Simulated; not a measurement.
# SnLuPd2, PBE: a self-consistent calculation at fixed positions

Program: an electronic-structure code (development build), plane waves with its own PAW datasets. The cell matches entry 1522423 of the Crystallography Open Database, at 1.012 times its volume per atom.

## Input

Lengths are in Å, energies in eV and positions fractional. Keys for the starting density, mixing and convergence are left out.

```yaml
crystal:
  lattice:
    - [0.0, 3.336198, 3.336198]
    - [3.336198, 0.0, 3.336198]
    - [3.336198, 3.336198, 0.0]
  atoms:
    - { symbol: Sn, position: [0.5, 0.5, 0.5] }
    - { symbol: Lu, position: [0.0, 0.0, 0.0] }
    - { symbol: Pd, position: [0.25, 0.25, 0.25] }
    - { symbol: Pd, position: [0.75, 0.75, 0.75] }
kpoints:
  mp_grid: { grid: [5, 5, 5], shift: [0.0, 0.0, 0.0] }
magnetization:
  spin_polarized: false
scf:
  occupations: { method: fermi_dirac }
  lower_state_search: "off"
hamiltonian:
  pseudopotentials: { kind: paw }
  xc: pbe
basis:
  ecutwfc: 420
```

## Result

- Free energy: -34705.7521 eV per cell, -8676.4380 eV per atom (its zero depends on the PAW datasets)
- Energy extrapolated to zero smearing: -34705.7211 eV per cell
- Valence electrons: 75
- k-points at the start of the run: 10
- Spin: not polarised

Electrons near each atom are the smooth valence density's integral over a sphere (radii in Å: Sn 1.40, Lu 1.40, Pd 1.40). The spheres may overlap, only waves up to 11 Å⁻¹ are summed, and the values aren't ionic charges.

| Atom | Electrons |
|---|---|
| Sn 1 | 12.33 |
| Lu 2 | 22.97 |
| Pd 3 | 17.37 |
| Pd 4 | 17.37 |

Long-wave Fourier components of the smooth valence density, as its integral over the cell times exp(-iG·r), in electrons:

| h k l | d, Å | Re | Im |
|---|---|---|---|
| 0 0 1 | 3.852 | 9.65 | 0.00 |
| 0 1 0 | 3.852 | 9.65 | 0.00 |
| 1 0 0 | 3.852 | 9.65 | 0.00 |
| 1 1 1 | 3.852 | 9.65 | 0.00 |
| 0 1 1 | 3.336 | 1.84 | 0.00 |
| 1 0 1 | 3.336 | 1.84 | 0.00 |
| 1 1 0 | 3.336 | 1.84 | 0.00 |
| 0 1 -1 | 2.359 | 39.4 | 0.00 |
| 1 0 -1 | 2.359 | 39.4 | 0.00 |
| 1 1 2 | 2.359 | 39.4 | 0.00 |
| 1 2 1 | 2.359 | 39.4 | 0.00 |
| 1 -1 0 | 2.359 | 39.4 | 0.00 |
| 2 1 1 | 2.359 | 39.4 | 0.00 |
| 1 1 -1 | 2.012 | 7.37 | 0.00 |

This state isn't known to be the ground state.
